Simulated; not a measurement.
# Bi2Cl2S2, Hartree-Fock: a self-consistent calculation at fixed positions

Program: an electronic-structure code (development build), plane waves with its own PAW datasets. The cell is a known structure type with other elements put in, then strained and with its atoms displaced. It was generated, and needn't be a real material.

## Input

Lengths are in Å, energies in eV and positions fractional. Keys for the starting density, mixing and convergence are left out.

```yaml
crystal:
  lattice:
    - [6.168416, 0.00545, -0.054424]
    - [0.003736, 4.203912, -0.046119]
    - [-0.276555, -0.094334, 8.56952]
  atoms:
    - { symbol: Bi, position: [0.040351, 0.270008, 0.223551] }
    - { symbol: Bi, position: [0.95322, 0.763499, 0.785911] }
    - { symbol: Cl, position: [0.731394, 0.268738, 0.027379] }
    - { symbol: Cl, position: [0.25211, 0.741234, 0.977833] }
    - { symbol: S, position: [0.345795, 0.222992, 0.365346] }
    - { symbol: S, position: [0.655465, 0.721049, 0.636499] }
kpoints:
  mp_grid: { grid: [2, 3, 1], shift: [0, 0, 0] }
magnetization:
  spin_polarized: false
scf:
  occupations: { method: fermi_dirac }
hamiltonian:
  pseudopotentials: { kind: paw }
  xc: hf
basis:
  ecutwfc: 420
```

## Result

The hybrid ran on the mesh above. Its free energy and density were then corrected to a 3×4×2 mesh, by adding the change that a PBE run showed between the two meshes.

- Free energy: -28422.8979 eV per cell, -4737.1497 eV per atom (its zero depends on the PAW datasets)
- Valence electrons: 56
- k-points at the start of the run: 4
- Spin: not polarised

Electrons near each atom are the smooth valence density's integral over a sphere (radii in Å: Bi 1.40, Cl 1.28, S 1.32). The spheres may overlap, only waves up to 11 Å⁻¹ are summed, and the values aren't ionic charges.

| Atom | Electrons |
|---|---|
| Bi 1 | 12.72 |
| Bi 2 | 12.76 |
| Cl 3 | 6.31 |
| Cl 4 | 6.33 |
| S 5 | 5.34 |
| S 6 | 5.36 |

Long-wave Fourier components of the smooth valence density, as its integral over the cell times exp(-iG·r), in electrons:

| h k l | d, Å | Re | Im |
|---|---|---|---|
| 0 0 1 | 8.565 | 10.8 | -0.31 |
| 1 0 0 | 6.163 | 17.0 | 0.47 |
| 1 0 -1 | 5.103 | 16.9 | 0.37 |
| 1 0 1 | 4.908 | -3.27 | 0.10 |
| 0 0 2 | 4.283 | -10.6 | 0.82 |
| 0 1 0 | 4.203 | -1.32 | 0.05 |
| 0 1 -1 | 3.807 | 24.9 | -0.55 |
| 0 1 1 | 3.741 | -26.0 | 1.81 |
| 1 0 -2 | 3.587 | -22.7 | -1.47 |
| 1 1 0 | 3.474 | -1.89 | -0.35 |
| 1 -1 0 | 3.471 | 1.36 | -1.16 |
| 1 0 2 | 3.451 | -9.18 | 0.64 |
| 1 1 -1 | 3.267 | 23.8 | -0.54 |
| 1 -1 -1 | 3.223 | -23.4 | -3.10 |

This state isn't known to be the ground state.
